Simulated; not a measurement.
# Cs2NaVCl6, a composed functional: a self-consistent calculation at fixed positions

Program: an electronic-structure code (development build), plane waves with its own PAW datasets. The cell is a slab in vacuum. It was generated, and needn't be a real material.

## Input

Lengths are in Å, energies in eV and positions fractional. Keys for the starting density, mixing and convergence are left out.

```yaml
crystal:
  lattice:
    - [7.191679, 0.0, 0.0]
    - [-3.370758, 6.213866, 0.0]
    - [0.0, 0.0, 21.68074031]
  atoms:
    - { symbol: Cs, position: [0.292266, 0.690469, 0.41450145] }
    - { symbol: Cs, position: [0.95761, 0.064051, 0.55480048] }
    - { symbol: Na, position: [0.607029, 0.372501, 0.47962739] }
    - { symbol: V, position: [0.195731, 0.738837, 0.60794697] }
    - { symbol: Cl, position: [0.919142, 0.563991, 0.54161754] }
    - { symbol: Cl, position: [0.804199, 0.736257, 0.39205303] }
    - { symbol: Cl, position: [0.248616, 0.170249, 0.3989457] }
    - { symbol: Cl, position: [0.353712, 0.976187, 0.53422245] }
    - { symbol: Cl, position: [0.393364, 0.570565, 0.55306812] }
    - { symbol: Cl, position: [0.776188, 0.186394, 0.40743722] }
kpoints:
  mp_grid: { grid: [3, 3, 1], shift: [0.5, 0.0, 0.0] }
magnetization:
  spin_polarized: false
scf:
  occupations: { method: gaussian, width: 0.0256 }
  lower_state_search: "off"
hamiltonian:
  pseudopotentials: { kind: paw }
  xc: { exchange: { rpw86: 0.24, rpbe: 0.76 }, correlation: lda }
efield:
  axis: 3
  dipole_correction: true
  amplitude: -0.265
basis:
  ecutwfc: 420
```

## Result

- Free energy: -22591.8413 eV per cell, -2259.1841 eV per atom (its zero depends on the PAW datasets)
- Energy extrapolated to zero smearing: -22591.8323 eV per cell
- Valence electrons: 82
- k-points at the start of the run: 5
- Spin: not polarised

Electrons near each atom are the smooth valence density's integral over a sphere (radii in Å: Cs 1.40, Na 1.40, V 1.40, Cl 1.28). The spheres may overlap, only waves up to 11 Å⁻¹ are summed, and the values aren't ionic charges.

| Atom | Electrons |
|---|---|
| Cs 1 | 6.71 |
| Cs 2 | 6.70 |
| Na 3 | 8.33 |
| V 4 | 12.01 |
| Cl 5 | 6.31 |
| Cl 6 | 6.06 |
| Cl 7 | 6.10 |
| Cl 8 | 6.33 |
| Cl 9 | 6.24 |
| Cl 10 | 6.11 |

Long-wave Fourier components of the smooth valence density, as the integral over the cell of the density times exp(-iG·r), in electrons:

| h k l | d, Å | Re | Im |
|---|---|---|---|
| 0 0 1 | 21.681 | -71.3 | -1.47 |
| 0 0 2 | 10.840 | 44.2 | 1.07 |
| 0 0 3 | 7.227 | -12.7 | 1.97 |
| 1 0 0 | 6.322 | 2.04 | -10.4 |
| 0 1 0 | 6.214 | -3.01 | 10.0 |
| 1 -1 0 | 6.126 | -9.73 | -8.77 |
| 1 0 1 | 6.069 | 7.75 | 11.3 |
| 1 0 -1 | 6.069 | -8.95 | 4.66 |
| 0 1 1 | 5.973 | -4.59 | -8.25 |
| 0 1 -1 | 5.973 | 11.3 | -5.96 |
| 1 -1 1 | 5.895 | 8.61 | 0.97 |
| 1 -1 -1 | 5.895 | 7.78 | 15.4 |
| 1 0 2 | 5.461 | -15.9 | -7.56 |
| 1 0 -2 | 5.461 | 9.99 | 3.80 |

This state isn't known to be the ground state.
